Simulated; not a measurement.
# AuLu, r2SCAN: a self-consistent calculation at fixed positions

Program: an electronic-structure code (development build), plane waves with its own PAW datasets. The cell is a known structure type with other elements put in, then strained and with its atoms displaced. It was generated, and needn't be a real material.

## Input

Lengths are in Å, energies in eV and positions fractional. Keys for the starting density, mixing and convergence are left out.

```yaml
crystal:
  lattice:
    - [3.414527, 0.023277, 0.046927]
    - [0.023277, 3.341162, 0.075197]
    - [0.046927, 0.075197, 3.447915]
  atoms:
    - { symbol: Au, position: [0.498119, 0.48952, 0.513918] }
    - { symbol: Lu, position: [0.016569, 0.000257, 0.995775] }
kpoints:
  mp_grid: { grid: [5, 5, 5], shift: [0.0, 0.5, 0.5] }
magnetization:
  spin_polarized: false
scf:
  occupations: { method: gaussian, width: 0.0585 }
  lower_state_search: "off"
hamiltonian:
  pseudopotentials: { kind: paw }
  xc: r2scan
basis:
  ecutwfc: 500
```

## Result

- Free energy: -27908.8579 eV per cell, -13954.4289 eV per atom (its zero depends on the PAW datasets)
- Energy extrapolated to zero smearing: -27908.8567 eV per cell
- Valence electrons: 44
- k-points at the start of the run: 63
- Spin: not polarised

Electrons near each atom are the smooth valence density's integral over a sphere (radii in Å: Au 1.40, Lu 1.40). The spheres may overlap, only waves up to 11 Å⁻¹ are summed, and the values aren't ionic charges.

| Atom | Electrons |
|---|---|
| Au 1 | 18.08 |
| Lu 2 | 22.98 |

Long-wave Fourier components of the smooth valence density, as its integral over the cell times exp(-iG·r), in electrons:

| h k l | d, Å | Re | Im |
|---|---|---|---|
| 0 0 1 | 3.444 | 5.41 | 1.65 |
| 1 0 0 | 3.413 | 5.28 | -2.08 |
| 0 1 0 | 3.338 | 5.41 | -0.88 |
| 1 0 1 | 2.458 | 24.4 | -1.88 |
| 0 1 1 | 2.452 | 24.4 | 0.17 |
| 1 1 0 | 2.402 | 23.9 | -0.84 |
| 1 0 -1 | 2.393 | 23.7 | -1.00 |
| 1 -1 0 | 2.372 | 23.6 | -1.98 |
| 0 1 -1 | 2.346 | 23.3 | 0.96 |
| 1 1 1 | 2.019 | 5.66 | -0.94 |
| 1 -1 -1 | 1.965 | 5.58 | -1.82 |
| 1 -1 1 | 1.942 | 5.69 | 0.00 |
| 1 1 -1 | 1.925 | 5.64 | -2.66 |
| 0 0 2 | 1.722 | 15.7 | -0.36 |

This state isn't known to be the ground state.
